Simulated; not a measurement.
# Al2Y3Ge2Ni, a composed functional: a self-consistent calculation at fixed positions

Program: an electronic-structure code (development build), plane waves with its own PAW datasets. The cell is a crystal's, with a point defect. It was generated, and needn't be a real material.

## Input

Lengths are in Å, energies in eV and positions fractional. Keys for the starting density, mixing and convergence are left out.

```yaml
crystal:
  lattice:
    - [3.523744, 5.907538, 0.086317]
    - [-3.326374, 5.793586, 0.24759]
    - [-0.096477, 0.115326, 3.996488]
  atoms:
    - { symbol: Al, position: [0.211283, 0.763282, 0.510533] }
    - { symbol: Al, position: [0.756567, 0.993985, 0.535561] }
    - { symbol: "Y", position: [0.598152, 0.404336, 0.992201] }
    - { symbol: "Y", position: [0.425995, 0.982233, 0.995302] }
    - { symbol: "Y", position: [0.002033, 0.609598, 0.013203] }
    - { symbol: Ge, position: [0.329699, 0.343817, 0.516659] }
    - { symbol: Ge, position: [0.66871, 0.665538, 0.504493] }
    - { symbol: Ni, position: [0.999117, 0.999537, 0.004156] }
kpoints:
  mp_grid: { grid: [2, 2, 3], shift: [0, 0, 0] }
magnetization:
  spin_polarized: false
scf:
  occupations: { method: fermi_dirac }
hamiltonian:
  pseudopotentials: { kind: paw }
  xc:
    exchange: pbe
    correlation: pbe
    exx: { coeff: 0.41, omega: 0.234 }
basis:
  ecutwfc: 420
```

## Result

The hybrid ran on the mesh above. Its free energy and density were then corrected to a 3×3×5 mesh, by adding the change that a PBE run showed between the two meshes.

- Free energy: -27068.1964 eV per cell, -3383.5245 eV per atom (its zero depends on the PAW datasets)
- Valence electrons: 85
- k-points at the start of the run: 8
- Spin: not polarised

Electrons near each atom are the smooth valence density's integral over a sphere (radii in Å: Al 1.40, Y 1.40, Ge 1.40, Ni 1.38). The spheres may overlap, only waves up to 11 Å⁻¹ are summed, and the values aren't ionic charges.

| Atom | Electrons |
|---|---|
| Al 1 | 2.28 |
| Al 2 | 2.31 |
| Y 3 | 8.94 |
| Y 4 | 8.96 |
| Y 5 | 9.01 |
| Ge 6 | 13.25 |
| Ge 7 | 13.28 |
| Ni 8 | 17.78 |

Long-wave Fourier components of the smooth valence density, as its integral over the cell times exp(-iG·r), in electrons:

| h k l | d, Å | Re | Im |
|---|---|---|---|
| 1 0 0 | 5.997 | -1.14 | 1.12 |
| 1 1 0 | 5.841 | 1.26 | 3.54 |
| 0 1 0 | 5.814 | 0.27 | 4.13 |
| 0 0 1 | 3.988 | 11.2 | 1.44 |
| 2 1 0 | 3.437 | 28.8 | 11.8 |
| 1 -1 0 | 3.421 | 26.6 | -10.2 |
| 0 1 1 | 3.403 | 22.2 | -0.55 |
| 1 1 1 | 3.387 | 19.7 | -0.77 |
| 1 0 -1 | 3.341 | 19.4 | 2.69 |
| 1 2 0 | 3.333 | 26.6 | -12.1 |
| 1 0 1 | 3.301 | 20.3 | -1.15 |
| 1 1 -1 | 3.207 | 20.4 | 0.36 |
| 0 1 -1 | 3.185 | 19.8 | 0.93 |
| 2 0 0 | 2.998 | 12.5 | -1.08 |

This state isn't known to be the ground state.
